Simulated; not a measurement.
# Ti2O6Y2, PBE +U: a self-consistent calculation at fixed positions

Program: an electronic-structure code (development build), plane waves with its own PAW datasets. The cell is a known structure type with other elements put in, at an estimated volume. It was generated, and needn't be a real material.

## Input

Lengths are in Å, energies in eV and positions fractional. Keys for the starting density, mixing and convergence are left out.

```yaml
crystal:
  lattice:
    - [4.13208062, 0.0, 0.0]
    - [0.0, 4.13208062, 0.0]
    - [0.0, 0.0, 8.26416124]
  atoms:
    - { symbol: Ti, position: [0.0, 0.0, 0.0], spin: 1.0 }
    - { symbol: Ti, position: [0.0, 0.0, 0.5], spin: 1.0 }
    - { symbol: O, position: [0.5, 0.0, 0.0] }
    - { symbol: O, position: [0.5, 0.0, 0.5] }
    - { symbol: O, position: [0.0, 0.5, 0.0] }
    - { symbol: O, position: [0.0, 0.5, 0.5] }
    - { symbol: O, position: [0.0, 0.0, 0.25] }
    - { symbol: O, position: [0.0, 0.0, 0.75] }
    - { symbol: "Y", position: [0.5, 0.5, 0.25] }
    - { symbol: "Y", position: [0.5, 0.5, 0.75] }
kpoints:
  mp_grid: { grid: [4, 4, 2], shift: [0.0, 0.0, 0.5] }
magnetization:
  spin_polarized: true
scf:
  occupations: { method: gaussian, width: 0.0749 }
hamiltonian:
  pseudopotentials: { kind: paw }
  xc: pbe
  hubbard:
    projectors: all-electron-ortho-atomic
    sites: [{ species: Ti, l: d, u_eff: 4.06 }]
basis:
  ecutwfc: 420
```

## Result

- Free energy: -16107.8780 eV per cell, -1610.7878 eV per atom (its zero depends on the PAW datasets)
- Energy extrapolated to zero smearing: -16107.8774 eV per cell
- Valence electrons: 82
- k-points at the start of the run: 16 (the crystal's symmetry wasn't imposed)
- Spin: collinear
- Total spin moment of the cell: about 2.0 μB

Electrons near each atom are the smooth valence density's integral over a sphere (radii in Å: Ti 1.40, O 0.95, Y 1.40). The spheres may overlap, only waves up to 11 Å⁻¹ are summed, and the values aren't ionic charges. The spin moments are the program's own, from other spheres that don't overlap.

| Atom | Electrons | Spin moment, μB |
|---|---|---|
| Ti 1 | 11.32 | 0.71 |
| Ti 2 | 11.32 | 0.71 |
| O 3 | 5.65 | -0.01 |
| O 4 | 5.65 | -0.01 |
| O 5 | 5.65 | -0.01 |
| O 6 | 5.65 | -0.01 |
| O 7 | 5.64 | 0.00 |
| O 8 | 5.64 | 0.00 |
| Y 9 | 8.43 | 0.03 |
| Y 10 | 8.43 | 0.03 |

Long-wave Fourier components of the smooth valence density, as the integral over the cell of the density times exp(-iG·r), in electrons:

| h k l | d, Å | Re | Im |
|---|---|---|---|
| 0 0 2 | 4.132 | 14.4 | 0.00 |
| 0 1 0 | 4.132 | 14.5 | 0.00 |
| 1 0 0 | 4.132 | 14.5 | 0.00 |
| 0 1 2 | 2.922 | 15.1 | 0.00 |
| 0 1 -2 | 2.922 | 15.1 | 0.00 |
| 1 0 2 | 2.922 | 15.1 | 0.00 |
| 1 0 -2 | 2.922 | 15.1 | 0.00 |
| 1 1 0 | 2.922 | 15.2 | 0.00 |
| 1 -1 0 | 2.922 | 15.2 | 0.00 |
| 1 1 1 | 2.755 | 0.17 | 0.00 |
| 1 1 -1 | 2.755 | 0.17 | 0.00 |
| 1 -1 1 | 2.755 | -0.17 | 0.00 |
| 1 -1 -1 | 2.755 | -0.17 | 0.00 |
| 1 1 2 | 2.386 | -18.4 | 0.00 |

This state isn't known to be the ground state.
